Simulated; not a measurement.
# Sb2Hg2Ag4, a composed functional: a self-consistent calculation at fixed positions

Program: an electronic-structure code (development build), plane waves with its own PAW datasets. The cell is a known structure type with other elements put in, then strained and with its atoms displaced. It was generated, and needn't be a real material.

## Input

Lengths are in Å, energies in eV and positions fractional. Keys for the starting density, mixing and convergence are left out.

```yaml
crystal:
  lattice:
    - [4.801915, 3.834218, 0.089849]
    - [4.839855, -3.880772, 0.052326]
    - [-0.089497, -0.028983, -5.821354]
  atoms:
    - { symbol: Sb, position: [0.203365, 0.782503, 0.723289] }
    - { symbol: Sb, position: [0.798988, 0.220634, 0.233289] }
    - { symbol: Hg, position: [0.524926, 0.499594, 0.012609] }
    - { symbol: Hg, position: [0.507135, 0.498917, 0.51118] }
    - { symbol: Ag, position: [0.666881, 0.9734, 0.770014] }
    - { symbol: Ag, position: [0.345121, 0.010317, 0.239723] }
    - { symbol: Ag, position: [0.977092, 0.669416, 0.253448] }
    - { symbol: Ag, position: [0.024447, 0.328561, 0.743441] }
kpoints:
  mp_grid: { grid: [3, 3, 3], shift: [0.0, 0.5, 0.5] }
magnetization:
  spin_polarized: false
scf:
  occupations: { method: fermi_dirac }
  lower_state_search: "off"
hamiltonian:
  pseudopotentials: { kind: paw }
  xc: { exchange: { rpw86: 0.7, rpbe: 0.3 }, correlation: lyp }
basis:
  ecutwfc: 420
```

## Result

- Free energy: -71242.4121 eV per cell, -8905.3015 eV per atom (its zero depends on the PAW datasets)
- Energy extrapolated to zero smearing: -71242.3541 eV per cell
- Valence electrons: 146
- k-points at the start of the run: 14
- Spin: not polarised

Electrons near each atom are the smooth valence density's integral over a sphere (radii in Å: Sb 1.40, Hg 1.40, Ag 1.40). The spheres may overlap, only waves up to 11 Å⁻¹ are summed, and the values aren't ionic charges.

| Atom | Electrons |
|---|---|
| Sb 1 | 13.08 |
| Sb 2 | 13.16 |
| Hg 3 | 18.73 |
| Hg 4 | 18.70 |
| Ag 5 | 17.84 |
| Ag 6 | 17.83 |
| Ag 7 | 17.85 |
| Ag 8 | 17.84 |

Long-wave Fourier components of the smooth valence density, as its integral over the cell times exp(-iG·r), in electrons:

| h k l | d, Å | Re | Im |
|---|---|---|---|
| 0 1 0 | 6.052 | -12.7 | 1.41 |
| 1 0 0 | 5.994 | -11.7 | 3.97 |
| 0 0 1 | 5.819 | 1.34 | -0.37 |
| 1 1 0 | 4.819 | 16.7 | -3.84 |
| 1 0 -1 | 4.232 | -2.48 | 4.58 |
| 0 1 -1 | 4.218 | 1.56 | -2.62 |
| 0 1 1 | 4.172 | 4.82 | -2.13 |
| 1 0 1 | 4.121 | -2.47 | 6.36 |
| 1 -1 0 | 3.857 | -11.9 | -1.92 |
| 1 1 -1 | 3.768 | -0.28 | -0.70 |
| 1 1 1 | 3.658 | -3.67 | -1.43 |
| 1 -1 -1 | 3.230 | 39.6 | -2.03 |
| 1 -1 1 | 3.200 | -40.1 | 2.81 |
| 0 2 0 | 3.026 | 19.5 | 2.93 |

This state isn't known to be the ground state.
